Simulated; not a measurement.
# Ho2H2Ge2Mn2, PBE: a self-consistent calculation at fixed positions

Program: an electronic-structure code (development build), plane waves with its own PAW datasets. The cell is a known structure type with other elements put in, at an estimated volume. It was generated, and needn't be a real material.

## Input

Lengths are in Å, energies in eV and positions fractional. Keys for the starting density, mixing and convergence are left out.

```yaml
crystal:
  lattice:
    - [3.99052159, 0.0, 0.0]
    - [0.0, 3.99052159, 0.0]
    - [0.0, 0.0, 7.6402696]
  atoms:
    - { symbol: Ho, position: [0.25, 0.25, 0.6709], spin: 4.0 }
    - { symbol: Ho, position: [0.75, 0.75, 0.3291], spin: 4.0 }
    - { symbol: H, position: [0.25, 0.75, 0.5], spin: 0.0 }
    - { symbol: H, position: [0.75, 0.25, 0.5], spin: 0.0 }
    - { symbol: Ge, position: [0.25, 0.25, 0.1643], spin: 0.0 }
    - { symbol: Ge, position: [0.75, 0.75, 0.8357], spin: 0.0 }
    - { symbol: Mn, position: [0.75, 0.25, 0.0], spin: 4.5 }
    - { symbol: Mn, position: [0.25, 0.75, 0.0], spin: 4.5 }
kpoints:
  mp_grid: { grid: [5, 5, 3], shift: [0.5, 0.5, 0.5] }
magnetization:
  spin_polarized: true
scf:
  occupations: { method: gaussian, width: 0.0653 }
hamiltonian:
  pseudopotentials: { kind: paw }
  xc: pbe
basis:
  ecutwfc: 420
```

## Result

- Free energy: -39061.9467 eV per cell, -4882.7433 eV per atom (its zero depends on the PAW datasets)
- Energy extrapolated to zero smearing: -39061.9321 eV per cell
- Valence electrons: 102
- k-points at the start of the run: 38 (the crystal's symmetry wasn't imposed)
- Spin: collinear
- Total spin moment of the cell: about 10.9 μB

Electrons near each atom are the smooth valence density's integral over a sphere (radii in Å: Ho 1.40, H 0.66, Ge 1.40, Mn 1.40). The spheres may overlap, only waves up to 11 Å⁻¹ are summed, and the values aren't ionic charges. The spin moments are the program's own, from other spheres that don't overlap.

| Atom | Electrons | Spin moment, μB |
|---|---|---|
| Ho 1 | 18.82 | 3.53 |
| Ho 2 | 18.82 | 3.53 |
| H 3 | 0.65 | -0.01 |
| H 4 | 0.65 | -0.01 |
| Ge 5 | 13.41 | -0.06 |
| Ge 6 | 13.41 | -0.06 |
| Mn 7 | 14.84 | 1.87 |
| Mn 8 | 14.84 | 1.87 |

Long-wave Fourier components of the smooth valence density, as its integral over the cell times exp(-iG·r), in electrons:

| h k l | d, Å | Re | Im |
|---|---|---|---|
| 0 0 1 | 7.640 | 21.3 | 0.00 |
| 0 0 2 | 3.820 | -2.08 | 0.00 |
| 0 1 1 | 3.537 | 8.10 | 0.00 |
| 0 1 -1 | 3.537 | -8.10 | 0.00 |
| 1 0 1 | 3.537 | 8.10 | 0.00 |
| 1 0 -1 | 3.537 | -8.10 | 0.00 |
| 1 1 0 | 2.822 | -23.1 | 0.00 |
| 1 -1 0 | 2.822 | 23.1 | -0.01 |
| 0 1 2 | 2.760 | -37.5 | 0.00 |
| 0 1 -2 | 2.760 | 37.5 | 0.00 |
| 1 0 2 | 2.760 | -37.5 | 0.00 |
| 1 0 -2 | 2.760 | 37.5 | 0.00 |
| 1 1 1 | 2.647 | 20.3 | 0.00 |
| 1 1 -1 | 2.647 | 20.3 | 0.00 |

This state isn't known to be the ground state. An open f shell has many self-consistent states, and a run often ends in a higher one.
